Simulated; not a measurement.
# Hg4I4Se4Cu4, PBEsol: a self-consistent calculation at fixed positions

Program: an electronic-structure code (development build), plane waves with its own PAW datasets. The cell is a known structure type with other elements put in, then strained and with its atoms displaced. It was generated, and needn't be a real material.

## Input

Lengths are in Å, energies in eV and positions fractional. Keys for the starting density, mixing and convergence are left out.

```yaml
crystal:
  lattice:
    - [10.299445, 0.097177, -0.081682]
    - [0.089165, 9.52652, -0.01733]
    - [-0.03377, -0.007809, 4.118101]
  atoms:
    - { symbol: Hg, position: [0.254444, 0.221923, 0.513101] }
    - { symbol: Hg, position: [0.760493, 0.764538, 0.48399] }
    - { symbol: I, position: [0.253957, 0.976854, 0.991366] }
    - { symbol: I, position: [0.745317, 0.023664, 0.988308] }
    - { symbol: Hg, position: [0.499511, 0.506302, 0.488589] }
    - { symbol: Hg, position: [0.003033, 0.498808, 0.505417] }
    - { symbol: Se, position: [0.492348, 0.237066, 0.514374] }
    - { symbol: Se, position: [0.519412, 0.755897, 0.506552] }
    - { symbol: Se, position: [0.980624, 0.759688, 0.502443] }
    - { symbol: Se, position: [0.021477, 0.236146, 0.505767] }
    - { symbol: I, position: [0.252622, 0.537422, 0.996621] }
    - { symbol: I, position: [0.755251, 0.46579, 0.005361] }
    - { symbol: Cu, position: [0.581921, 0.20911, 0.003695], spin: 1.0 }
    - { symbol: Cu, position: [0.427089, 0.793783, 0.979494], spin: 1.0 }
    - { symbol: Cu, position: [0.070703, 0.794518, 0.998673], spin: 1.0 }
    - { symbol: Cu, position: [0.928206, 0.206379, 0.978296], spin: 1.0 }
kpoints:
  mp_grid: { grid: [2, 2, 5], shift: [0.0, 0.0, 0.5] }
magnetization:
  spin_polarized: true
scf:
  occupations: { method: fermi_dirac, width: 0.0292 }
hamiltonian:
  pseudopotentials: { kind: paw }
  xc: pbesol
basis:
  ecutwfc: 420
```

## Result

- Free energy: -132454.5728 eV per cell, -8278.4108 eV per atom (its zero depends on the PAW datasets)
- Energy extrapolated to zero smearing: -132454.5728 eV per cell
- Valence electrons: 288
- k-points at the start of the run: 12
- Spin: collinear, with every site's spin moment under 0.01 μB

Electrons near each atom are the smooth valence density's integral over a sphere (radii in Å: Hg 1.40, I 1.40, Se 1.40, Cu 1.40). The spheres may overlap, only waves up to 11 Å⁻¹ are summed, and the values aren't ionic charges.

| Atom | Electrons |
|---|---|
| Hg 1 | 18.69 |
| Hg 2 | 18.78 |
| I 3 | 15.17 |
| I 4 | 15.17 |
| Hg 5 | 18.63 |
| Hg 6 | 18.63 |
| Se 7 | 15.28 |
| Se 8 | 15.36 |
| Se 9 | 15.46 |
| Se 10 | 15.34 |
| I 11 | 15.08 |
| I 12 | 15.08 |
| Cu 13 | 18.81 |
| Cu 14 | 18.75 |
| Cu 15 | 18.65 |
| Cu 16 | 18.66 |

Long-wave Fourier components of the smooth valence density, as its integral over the cell times exp(-iG·r), in electrons:

| h k l | d, Å | Re | Im |
|---|---|---|---|
| 1 0 0 | 10.297 | 0.64 | 1.51 |
| 0 1 0 | 9.525 | -8.55 | 1.02 |
| 1 1 0 | 7.059 | 0.23 | -0.74 |
| 1 -1 0 | 6.928 | -0.53 | -1.58 |
| 2 0 0 | 5.149 | 38.9 | 0.55 |
| 0 2 0 | 4.763 | -59.6 | -5.48 |
| 2 1 0 | 4.565 | -27.6 | 0.92 |
| 2 -1 0 | 4.494 | -17.2 | -2.38 |
| 1 2 0 | 4.354 | 1.66 | -0.51 |
| 1 -2 0 | 4.292 | -3.71 | -4.64 |
| 0 0 1 | 4.118 | 3.25 | 7.03 |
| 1 0 -1 | 3.845 | -3.78 | -0.43 |
| 1 0 1 | 3.802 | 2.90 | 1.42 |
| 0 1 -1 | 3.784 | 36.2 | -4.11 |

This state isn't known to be the ground state.
